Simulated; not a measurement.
# Gd2Ge4Au4, PBE: a self-consistent calculation at fixed positions

Program: an electronic-structure code (development build), plane waves with its own PAW datasets. The cell is a known structure type with other elements put in, at an estimated volume. It was generated, and needn't be a real material.

## Input

Lengths are in Å, energies in eV and positions fractional. Keys for the starting density, mixing and convergence are left out.

```yaml
crystal:
  lattice:
    - [0.0, 4.28976015, 0.0]
    - [4.28976015, 0.0, 0.0]
    - [4.28976015, 4.28976015, -10.27672089]
  atoms:
    - { symbol: Gd, position: [0.0, 0.0, 0.0] }
    - { symbol: Gd, position: [0.0, 0.0, 0.5] }
    - { symbol: Ge, position: [0.39, 0.39, 0.11] }
    - { symbol: Ge, position: [0.39, 0.39, 0.61] }
    - { symbol: Ge, position: [0.61, 0.61, 0.39] }
    - { symbol: Ge, position: [0.61, 0.61, 0.89] }
    - { symbol: Au, position: [0.75, 0.25, 0.25] }
    - { symbol: Au, position: [0.75, 0.25, 0.75] }
    - { symbol: Au, position: [0.25, 0.75, 0.25] }
    - { symbol: Au, position: [0.25, 0.75, 0.75] }
kpoints:
  mp_grid: { grid: [5, 5, 2], shift: [0.0, 0.0, 0.0] }
magnetization:
  spin_polarized: true
scf:
  occupations: { method: fermi_dirac }
hamiltonian:
  pseudopotentials: { kind: paw }
  xc: pbe
basis:
  ecutwfc: 420
```

## Result

- Free energy: -88446.2268 eV per cell, -8844.6227 eV per atom (its zero depends on the PAW datasets)
- Energy extrapolated to zero smearing: -88446.1561 eV per cell
- Valence electrons: 168
- k-points at the start of the run: 18
- Spin: collinear
- Total spin moment of the cell: about 13.8 μB

Electrons near each atom are the smooth valence density's integral over a sphere (radii in Å: Gd 1.40, Ge 1.40, Au 1.40). The spheres may overlap, only waves up to 11 Å⁻¹ are summed, and the values aren't ionic charges. The spin moments are the program's own, from other spheres that don't overlap.

| Atom | Electrons | Spin moment, μB |
|---|---|---|
| Gd 1 | 15.66 | 6.89 |
| Gd 2 | 15.66 | 6.89 |
| Ge 3 | 13.37 | -0.01 |
| Ge 4 | 13.37 | -0.01 |
| Ge 5 | 13.37 | -0.01 |
| Ge 6 | 13.37 | -0.01 |
| Au 7 | 18.07 | -0.01 |
| Au 8 | 18.07 | -0.01 |
| Au 9 | 18.07 | -0.01 |
| Au 10 | 18.07 | -0.01 |

Long-wave Fourier components of the smooth valence density, as its integral over the cell times exp(-iG·r), in electrons:

| h k l | d, Å | Re | Im |
|---|---|---|---|
| 0 0 2 | 5.138 | -25.8 | 0.00 |
| 0 1 0 | 3.959 | -8.77 | 0.00 |
| 0 1 2 | 3.959 | -8.77 | 0.00 |
| 1 0 0 | 3.959 | -8.77 | 0.00 |
| 1 0 2 | 3.959 | -8.77 | 0.00 |
| 1 1 2 | 3.033 | 12.5 | 0.00 |
| 1 -1 0 | 3.033 | 12.5 | 0.00 |
| 0 1 4 | 2.677 | 36.0 | 0.00 |
| 0 1 -2 | 2.677 | 36.0 | 0.00 |
| 1 0 4 | 2.677 | 36.0 | 0.00 |
| 1 0 -2 | 2.677 | 36.0 | 0.00 |
| 1 1 0 | 2.612 | 65.7 | 0.00 |
| 1 1 4 | 2.612 | 65.7 | 0.00 |
| 1 -1 2 | 2.612 | 65.7 | 0.00 |

This state isn't known to be the ground state.
